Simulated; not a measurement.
# RhCd4Tl2, PBE: a self-consistent calculation at fixed positions

Program: an electronic-structure code (development build), plane waves with its own PAW datasets. The cell is a known structure type with other elements put in, at an estimated volume. It was generated, and needn't be a real material.

## Input

Lengths are in Å, energies in eV and positions fractional. Keys for the starting density, mixing and convergence are left out.

```yaml
crystal:
  lattice:
    - [6.950885, 0.0, 0.0]
    - [0.0, 6.950885, 0.0]
    - [0.0, 0.0, 4.155199]
  atoms:
    - { symbol: Rh, position: [0.0, 0.0, 0.0] }
    - { symbol: Cd, position: [0.2278, 0.2278, 0.0] }
    - { symbol: Cd, position: [0.7722, 0.2278, 0.0] }
    - { symbol: Cd, position: [0.7722, 0.7722, 0.0] }
    - { symbol: Cd, position: [0.2278, 0.7722, 0.0] }
    - { symbol: Tl, position: [0.0, 0.5, 0.5] }
    - { symbol: Tl, position: [0.5, 0.0, 0.5] }
kpoints:
  mp_grid: { grid: [3, 3, 4], shift: [0.5, 0.5, 0.5] }
magnetization:
  spin_polarized: false
scf:
  occupations: { method: cold, width: 0.0538 }
  lower_state_search: "off"
hamiltonian:
  pseudopotentials: { kind: paw }
  xc: pbe
basis:
  ecutwfc: 420
```

## Result

- Free energy: -62302.6761 eV per cell, -8900.3823 eV per atom (its zero depends on the PAW datasets)
- Energy extrapolated to zero smearing: -62302.6739 eV per cell
- Valence electrons: 123
- k-points at the start of the run: 6
- Spin: not polarised

Electrons near each atom are the smooth valence density's integral over a sphere (radii in Å: Rh 1.40, Cd 1.40, Tl 1.40). The spheres may overlap, only waves up to 11 Å⁻¹ are summed, and the values aren't ionic charges.

| Atom | Electrons |
|---|---|
| Rh 1 | 17.09 |
| Cd 2 | 18.95 |
| Cd 3 | 18.95 |
| Cd 4 | 18.95 |
| Cd 5 | 18.95 |
| Tl 6 | 11.24 |
| Tl 7 | 11.24 |

Long-wave Fourier components of the smooth valence density, as its integral over the cell times exp(-iG·r), in electrons:

| h k l | d, Å | Re | Im |
|---|---|---|---|
| 0 1 0 | 6.951 | 25.8 | 0.00 |
| 1 0 0 | 6.951 | 25.8 | 0.00 |
| 1 1 0 | 4.915 | -4.34 | 0.00 |
| 1 -1 0 | 4.915 | -4.34 | 0.00 |
| 0 0 1 | 4.155 | 58.9 | 0.00 |
| 0 1 1 | 3.567 | 20.5 | 0.00 |
| 0 1 -1 | 3.567 | 20.5 | 0.00 |
| 1 0 1 | 3.567 | 20.5 | 0.00 |
| 1 0 -1 | 3.567 | 20.5 | 0.00 |
| 0 2 0 | 3.475 | -28.5 | 0.00 |
| 2 0 0 | 3.475 | -28.5 | 0.00 |
| 1 1 1 | 3.173 | 26.9 | 0.00 |
| 1 1 -1 | 3.173 | 26.9 | 0.00 |
| 1 -1 1 | 3.173 | 26.9 | 0.00 |

This state isn't known to be the ground state.
